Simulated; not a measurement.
# Te6Tb2, r2SCAN: a self-consistent calculation at fixed positions

Program: an electronic-structure code (development build), plane waves with its own PAW datasets. The cell is a known structure type with other elements put in, at an estimated volume. It was generated, and needn't be a real material.

## Input

Lengths are in Å, energies in eV and positions fractional. Keys for the starting density, mixing and convergence are left out.

```yaml
crystal:
  lattice:
    - [5.933725, 0.0, 0.0]
    - [0.0, 4.134962, 0.0]
    - [-1.352878, 0.0, 10.276149]
  atoms:
    - { symbol: Te, position: [0.888, 0.75, 0.169] }
    - { symbol: Te, position: [0.112, 0.25, 0.831] }
    - { symbol: Te, position: [0.455, 0.75, 0.175] }
    - { symbol: Te, position: [0.545, 0.25, 0.825] }
    - { symbol: Tb, position: [0.715, 0.25, 0.343] }
    - { symbol: Tb, position: [0.285, 0.75, 0.657] }
    - { symbol: Te, position: [0.764, 0.75, 0.553] }
    - { symbol: Te, position: [0.236, 0.25, 0.447] }
kpoints:
  mp_grid: { grid: [3, 4, 2], shift: [0.0, 0.0, 0.0] }
magnetization:
  spin_polarized: false
scf:
  occupations: { method: fermi_dirac, width: 0.0204 }
hamiltonian:
  pseudopotentials: { kind: paw }
  xc: r2scan
basis:
  ecutwfc: 500
```

## Result

- Free energy: -61877.8684 eV per cell, -7734.7336 eV per atom (its zero depends on the PAW datasets)
- Energy extrapolated to zero smearing: -61877.8641 eV per cell
- Valence electrons: 134
- k-points at the start of the run: 14 (the crystal's symmetry wasn't imposed)
- Spin: not polarised

Electrons near each atom are the smooth valence density's integral over a sphere (radii in Å: Te 1.40, Tb 1.40). The spheres may overlap, only waves up to 11 Å⁻¹ are summed, and the values aren't ionic charges.

| Atom | Electrons |
|---|---|
| Te 1 | 14.19 |
| Te 2 | 14.19 |
| Te 3 | 14.20 |
| Te 4 | 14.20 |
| Tb 5 | 16.88 |
| Tb 6 | 16.88 |
| Te 7 | 14.22 |
| Te 8 | 14.22 |

Long-wave Fourier components of the smooth valence density, as the integral over the cell of the density times exp(-iG·r), in electrons:

| h k l | d, Å | Re | Im |
|---|---|---|---|
| 0 0 1 | 10.276 | -20.0 | 0.00 |
| 1 0 0 | 5.883 | -10.1 | 0.00 |
| 1 0 -1 | 5.420 | -25.5 | 0.00 |
| 0 0 2 | 5.138 | -20.4 | 0.00 |
| 1 0 1 | 4.840 | 24.3 | 0.00 |
| 1 0 -2 | 4.147 | 11.1 | 0.00 |
| 0 1 1 | 3.836 | 9.55 | 0.00 |
| 0 1 -1 | 3.836 | -9.56 | 0.00 |
| 1 0 2 | 3.642 | 4.28 | 0.00 |
| 0 0 3 | 3.425 | -27.5 | 0.00 |
| 1 1 0 | 3.383 | -3.90 | 0.00 |
| 1 -1 0 | 3.383 | 3.89 | 0.00 |
| 1 1 -1 | 3.287 | 2.04 | 0.00 |
| 1 -1 -1 | 3.287 | -2.04 | 0.00 |

This state isn't known to be the ground state. Spin polarisation was switched off, and a magnetic state may lie much lower.
